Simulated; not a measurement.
# As3Pd4Y4, RPBE: a self-consistent calculation at fixed positions

Program: an electronic-structure code (development build), plane waves with its own PAW datasets. The cell is a crystal's, with a point defect. It was generated, and needn't be a real material.

## Input

Lengths are in Å, energies in eV and positions fractional. Keys for the starting density, mixing and convergence are left out.

```yaml
crystal:
  lattice:
    - [-2.917614, 2.966411, 6.171887]
    - [3.118376, -2.976395, 6.27726]
    - [3.015241, 2.96865, 0.047695]
  atoms:
    - { symbol: As, position: [0.001237, 0.503445, 0.500021] }
    - { symbol: As, position: [0.501757, 0.999049, 0.495254] }
    - { symbol: As, position: [0.498517, 0.499803, 0.998684] }
    - { symbol: Pd, position: [0.126725, 0.120666, 0.508629] }
    - { symbol: Pd, position: [0.126815, 0.633334, 0.998779] }
    - { symbol: Pd, position: [0.616008, 0.12106, 0.99592] }
    - { symbol: Pd, position: [0.636837, 0.618825, 0.500313] }
    - { symbol: "Y", position: [0.254553, 0.247932, 0.006802] }
    - { symbol: "Y", position: [0.243262, 0.756505, 0.492165] }
    - { symbol: "Y", position: [0.743465, 0.253247, 0.493297] }
    - { symbol: "Y", position: [0.746125, 0.751508, 0.984061] }
kpoints:
  mp_grid: { grid: [3, 3, 4], shift: [0.5, 0.5, 0.5] }
magnetization:
  spin_polarized: false
scf:
  occupations: { method: fermi_dirac }
  lower_state_search: "off"
hamiltonian:
  pseudopotentials: { kind: paw }
  xc: rpbe
basis:
  ecutwfc: 420
```

## Result

- Free energy: -57936.9486 eV per cell, -5266.9953 eV per atom (its zero depends on the PAW datasets)
- Energy extrapolated to zero smearing: -57936.8905 eV per cell
- Valence electrons: 161
- k-points at the start of the run: 18
- Spin: not polarised

Electrons near each atom are the smooth valence density's integral over a sphere (radii in Å: As 1.40, Pd 1.40, Y 1.40). The spheres may overlap, only waves up to 11 Å⁻¹ are summed, and the values aren't ionic charges.

| Atom | Electrons |
|---|---|
| As 1 | 14.30 |
| As 2 | 14.35 |
| As 3 | 14.30 |
| Pd 4 | 17.60 |
| Pd 5 | 17.68 |
| Pd 6 | 17.73 |
| Pd 7 | 17.76 |
| Y 8 | 9.18 |
| Y 9 | 9.17 |
| Y 10 | 9.14 |
| Y 11 | 9.22 |

Long-wave Fourier components of the smooth valence density, as its integral over the cell times exp(-iG·r), in electrons:

| h k l | d, Å | Re | Im |
|---|---|---|---|
| 0 1 0 | 7.081 | -12.6 | 1.13 |
| 1 0 0 | 6.923 | -14.2 | -0.18 |
| 1 1 0 | 6.222 | -14.0 | 0.73 |
| 1 -1 0 | 4.234 | -12.0 | -4.21 |
| 0 0 1 | 4.230 | -12.0 | 0.79 |
| 1 2 0 | 3.761 | -12.8 | 0.99 |
| 2 1 0 | 3.690 | -7.72 | -3.16 |
| 0 1 1 | 3.672 | -10.6 | 0.76 |
| 1 0 -1 | 3.610 | -12.1 | -1.93 |
| 1 0 1 | 3.609 | -13.4 | -0.85 |
| 0 1 -1 | 3.592 | -10.0 | 0.24 |
| 0 2 0 | 3.540 | 9.43 | -51.9 |
| 1 1 1 | 3.534 | 8.78 | 51.4 |
| 1 1 -1 | 3.463 | 8.25 | 51.8 |

This state isn't known to be the ground state.
